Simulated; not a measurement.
# OH2, a composed functional: a self-consistent calculation at fixed positions

Program: an electronic-structure code (development build), plane waves with its own PAW datasets. The system is an isolated atom, molecule or cluster in a periodic box.

## Input

Lengths are in Å, energies in eV and positions fractional. Keys for the starting density, mixing and convergence are left out.

```yaml
crystal:
  lattice:
    - [9.33793, 0.0, 0.0]
    - [0.0, 8.621904, 0.0]
    - [0.0, 0.0, 9.602155]
  atoms:
    - { symbol: O, position: [0.450920844, 0.511631369, 0.462516842] }
    - { symbol: H, position: [0.455184999, 0.496559044, 0.56148724] }
    - { symbol: H, position: [0.549079156, 0.488368631, 0.43851276] }
kpoints:
  mp_grid: { grid: [1, 1, 1], shift: [0.0, 0.0, 0.0] }
magnetization:
  spin_polarized: false
scf:
  occupations: { method: fermi_dirac, width: 0.0295 }
  lower_state_search: "off"
hamiltonian:
  pseudopotentials: { kind: paw }
  xc: { exchange: { rpbe: 0.34, pbe: 0.66 }, correlation: lyp }
basis:
  ecutwfc: 420
```

## Result

- Free energy: -600.4005 eV per cell, -200.1335 eV per atom (its zero depends on the PAW datasets)
- Energy extrapolated to zero smearing: -600.4005 eV per cell
- Valence electrons: 8
- k-points at the start of the run: 1
- Spin: not polarised

Electrons near each atom are the smooth valence density's integral over a sphere (radii in Å: O 0.95, H 0.66). The spheres may overlap, only waves up to 11 Å⁻¹ are summed, and the values aren't ionic charges.

| Atom | Electrons |
|---|---|
| O 1 | 5.95 |
| H 2 | 1.07 |
| H 3 | 1.06 |

Long-wave Fourier components of the smooth valence density, as its integral over the cell times exp(-iG·r), in electrons:

| h k l | d, Å | Re | Im |
|---|---|---|---|
| 0 0 1 | 9.602 | -7.44 | -1.49 |
| 1 0 0 | 9.338 | -7.33 | -1.91 |
| 0 1 0 | 8.622 | -7.56 | 0.40 |
| 1 0 1 | 6.694 | 6.50 | 3.14 |
| 1 0 -1 | 6.694 | 7.13 | 0.43 |
| 0 1 1 | 6.415 | 7.13 | 1.03 |
| 0 1 -1 | 6.415 | 6.95 | -1.78 |
| 1 1 0 | 6.335 | 7.06 | 1.44 |
| 1 -1 0 | 6.335 | 6.81 | 2.18 |
| 1 1 1 | 5.288 | -6.36 | -2.66 |
| 1 1 -1 | 5.288 | -6.80 | -0.03 |
| 1 -1 1 | 5.288 | -5.96 | -3.29 |
| 1 -1 -1 | 5.288 | -6.72 | -0.79 |
| 0 0 2 | 4.801 | 5.96 | 2.58 |

This state isn't known to be the ground state.
